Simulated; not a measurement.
# Br, PBE: a self-consistent calculation at fixed positions

Program: an electronic-structure code (development build), plane waves with its own PAW datasets. The cell is a known structure type with other elements put in, then strained and with its atoms displaced. It was generated, and needn't be a real material.

## Input

Lengths are in Å, energies in eV and positions fractional. Keys for the starting density, mixing and convergence are left out.

```yaml
crystal:
  lattice:
    - [0.013827, 2.487743, 2.474253]
    - [2.482126, 0.011491, 2.476589]
    - [2.475331, 2.483284, 0.018286]
  atoms:
    - { symbol: Br, position: [0.079162, 0.947867, 0.083385] }
kpoints:
  mp_grid: { grid: [6, 6, 6], shift: [0.0, 0.0, 0.0] }
magnetization:
  spin_polarized: false
scf:
  occupations: { method: cold, width: 0.0173 }
  lower_state_search: "off"
hamiltonian:
  pseudopotentials: { kind: paw }
  xc: pbe
basis:
  ecutwfc: 420
```

## Result

- Free energy: -2782.4849 eV per cell, -2782.4849 eV per atom (its zero depends on the PAW datasets)
- Energy extrapolated to zero smearing: -2782.4848 eV per cell
- Valence electrons: 7
- k-points at the start of the run: 112
- Spin: not polarised

Electrons near each atom are the smooth valence density's integral over a sphere (radii in Å: Br 1.40). The spheres may overlap, only waves up to 11 Å⁻¹ are summed, and the values aren't ionic charges.

| Atom | Electrons |
|---|---|
| Br 1 | 5.72 |

Long-wave Fourier components of the smooth valence density, as its integral over the cell times exp(-iG·r), in electrons:

| h k l | d, Å | Re | Im |
|---|---|---|---|
| 1 1 1 | 2.872 | 1.93 | -1.61 |
| 0 1 0 | 2.854 | 2.36 | 0.80 |
| 1 0 0 | 2.850 | 2.19 | -1.19 |
| 0 0 1 | 2.844 | 2.15 | -1.24 |
| 1 0 1 | 2.480 | 0.92 | -1.50 |
| 0 1 1 | 2.472 | 1.71 | -0.34 |
| 1 1 0 | 2.466 | 1.71 | -0.29 |
| 2 1 1 | 1.754 | 0.10 | -0.26 |
| 1 2 1 | 1.753 | 0.26 | -0.10 |
| 1 1 2 | 1.753 | 0.10 | -0.27 |
| 1 -1 0 | 1.748 | 0.19 | -0.21 |
| 0 1 -1 | 1.743 | 0.19 | 0.21 |
| 1 0 -1 | 1.739 | 0.28 | 0.01 |
| 2 1 2 | 1.499 | 0.01 | 0.10 |

This state isn't known to be the ground state.
